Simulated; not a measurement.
# F8Pr4, PBE: a self-consistent calculation at fixed positions

Program: an electronic-structure code (development build), plane waves with its own PAW datasets. The cell is disordered. It was generated, and needn't be a real material.

## Input

Lengths are in Å, energies in eV and positions fractional. Keys for the starting density, mixing and convergence are left out.

```yaml
crystal:
  lattice:
    - [6.717828, -0.346644, -1.700641]
    - [0.709116, 5.567847, -0.442835]
    - [0.439015, 0.325105, 6.243316]
  atoms:
    - { symbol: F, position: [0.645676, 0.729456, 0.733073] }
    - { symbol: F, position: [0.302352, 0.337018, 0.350493] }
    - { symbol: F, position: [0.071506, 0.598655, 0.480578] }
    - { symbol: F, position: [0.705341, 0.319499, 0.082073] }
    - { symbol: F, position: [0.408023, 0.634812, 0.751717] }
    - { symbol: F, position: [0.064897, 0.283337, 0.518067] }
    - { symbol: Pr, position: [0.527629, 0.700587, 0.28982] }
    - { symbol: Pr, position: [0.287674, 0.193379, 0.923483] }
    - { symbol: Pr, position: [0.723646, 0.19087, 0.655921] }
    - { symbol: Pr, position: [0.977061, 0.730628, 0.050542] }
    - { symbol: F, position: [0.099271, 0.880826, 0.617655] }
    - { symbol: F, position: [0.868259, 0.725274, 0.601247] }
kpoints:
  mp_grid: { grid: [3, 3, 3], shift: [0.0, 0.0, 0.0] }
magnetization:
  spin_polarized: false
scf:
  occupations: { method: fermi_dirac }
  lower_state_search: "off"
hamiltonian:
  pseudopotentials: { kind: paw }
  xc: pbe
basis:
  ecutwfc: 420
```

## Result

- Free energy: -34197.0454 eV per cell, -2849.7538 eV per atom (its zero depends on the PAW datasets)
- Energy extrapolated to zero smearing: -34195.9460 eV per cell
- Valence electrons: 108
- k-points at the start of the run: 14
- Spin: not polarised

Electrons near each atom are the smooth valence density's integral over a sphere (radii in Å: F 0.96, Pr 1.40). The spheres may overlap, only waves up to 11 Å⁻¹ are summed, and the values aren't ionic charges.

| Atom | Electrons |
|---|---|
| F 1 | 6.67 |
| F 2 | 6.60 |
| F 3 | 6.60 |
| F 4 | 6.61 |
| F 5 | 6.61 |
| F 6 | 6.60 |
| Pr 7 | 10.32 |
| Pr 8 | 10.29 |
| Pr 9 | 10.29 |
| Pr 10 | 10.31 |
| F 11 | 6.61 |
| F 12 | 6.67 |

Long-wave Fourier components of the smooth valence density, as its integral over the cell times exp(-iG·r), in electrons:

| h k l | d, Å | Re | Im |
|---|---|---|---|
| 1 0 0 | 6.799 | 4.40 | 0.48 |
| 0 0 1 | 6.166 | -11.7 | 13.2 |
| 0 1 0 | 5.606 | -11.5 | 8.92 |
| 1 0 -1 | 5.035 | -4.19 | -2.28 |
| 1 1 0 | 4.530 | -3.87 | 5.37 |
| 1 0 1 | 4.210 | -14.7 | 4.35 |
| 0 1 -1 | 4.152 | 7.84 | -13.0 |
| 1 -1 0 | 4.146 | 10.6 | -2.90 |
| 0 1 1 | 4.144 | 0.07 | 3.55 |
| 1 1 -1 | 3.880 | 1.58 | -5.50 |
| 1 -1 -1 | 3.625 | 0.57 | -14.8 |
| 1 1 1 | 3.458 | 3.24 | 2.90 |
| 2 0 0 | 3.399 | 0.49 | -7.85 |
| 1 -1 1 | 3.282 | 0.62 | -10.8 |

This state isn't known to be the ground state.
